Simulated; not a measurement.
# Os2C2O6, PBE: a self-consistent calculation at fixed positions

Program: an electronic-structure code (development build), plane waves with its own PAW datasets. The cell is a known structure type with other elements put in, then strained and with its atoms displaced. It was generated, and needn't be a real material.

## Input

Lengths are in Å, energies in eV and positions fractional. Keys for the starting density, mixing and convergence are left out.

```yaml
crystal:
  lattice:
    - [4.87619, -0.165846, 0.193855]
    - [-2.581722, 4.127698, -0.137717]
    - [0.303157, -2.746906, 5.360919]
  atoms:
    - { symbol: Os, position: [0.007836, 0.000706, 0.002105] }
    - { symbol: Os, position: [0.495555, 0.982343, 0.494874] }
    - { symbol: C, position: [0.260793, 0.505101, 0.760437] }
    - { symbol: C, position: [0.747875, 0.486459, 0.248659] }
    - { symbol: O, position: [0.96365, 0.201442, 0.738025] }
    - { symbol: O, position: [0.531598, 0.507496, 0.755065] }
    - { symbol: O, position: [0.253344, 0.781427, 0.749435] }
    - { symbol: O, position: [0.03144, 0.773824, 0.251243] }
    - { symbol: O, position: [0.481102, 0.507274, 0.259398] }
    - { symbol: O, position: [0.737379, 0.216136, 0.251945] }
kpoints:
  mp_grid: { grid: [5, 5, 4], shift: [0.0, 0.5, 0.5] }
magnetization:
  spin_polarized: false
scf:
  occupations: { method: methfessel_paxton, width: 0.0124 }
  lower_state_search: "off"
hamiltonian:
  pseudopotentials: { kind: paw }
  xc: pbe
basis:
  ecutwfc: 420
```

## Result

- Free energy: -26664.5390 eV per cell, -2666.4539 eV per atom (its zero depends on the PAW datasets)
- Energy extrapolated to zero smearing: -26664.5390 eV per cell
- Valence electrons: 76
- k-points at the start of the run: 50
- Spin: not polarised

Electrons near each atom are the smooth valence density's integral over a sphere (radii in Å: Os 1.40, C 1.06, O 0.95). The spheres may overlap, only waves up to 11 Å⁻¹ are summed, and the values aren't ionic charges.

| Atom | Electrons |
|---|---|
| Os 1 | 14.64 |
| Os 2 | 14.75 |
| C 3 | 5.32 |
| C 4 | 5.61 |
| O 5 | 5.85 |
| O 6 | 5.90 |
| O 7 | 5.84 |
| O 8 | 5.90 |
| O 9 | 5.88 |
| O 10 | 5.95 |

Long-wave Fourier components of the smooth valence density, as its integral over the cell times exp(-iG·r), in electrons:

| h k l | d, Å | Re | Im |
|---|---|---|---|
| 0 0 1 | 5.321 | -0.44 | -0.61 |
| 1 -1 0 | 4.068 | 0.08 | 0.28 |
| 1 0 0 | 3.972 | -0.77 | -0.35 |
| 0 1 -1 | 3.928 | 0.21 | -1.10 |
| 1 -1 1 | 3.908 | 10.4 | -0.56 |
| 0 1 0 | 3.580 | 10.7 | 1.63 |
| 1 0 -1 | 3.526 | 9.81 | -0.77 |
| 1 0 1 | 2.924 | 26.7 | -0.03 |
| 0 1 -2 | 2.860 | 26.4 | 1.24 |
| 1 -1 -1 | 2.817 | 26.3 | -2.25 |
| 1 -1 2 | 2.662 | 0.32 | 0.39 |
| 0 0 2 | 2.660 | -11.5 | 0.78 |
| 0 1 1 | 2.486 | -0.29 | -0.38 |
| 1 0 -2 | 2.439 | 0.30 | 0.87 |

This state isn't known to be the ground state.
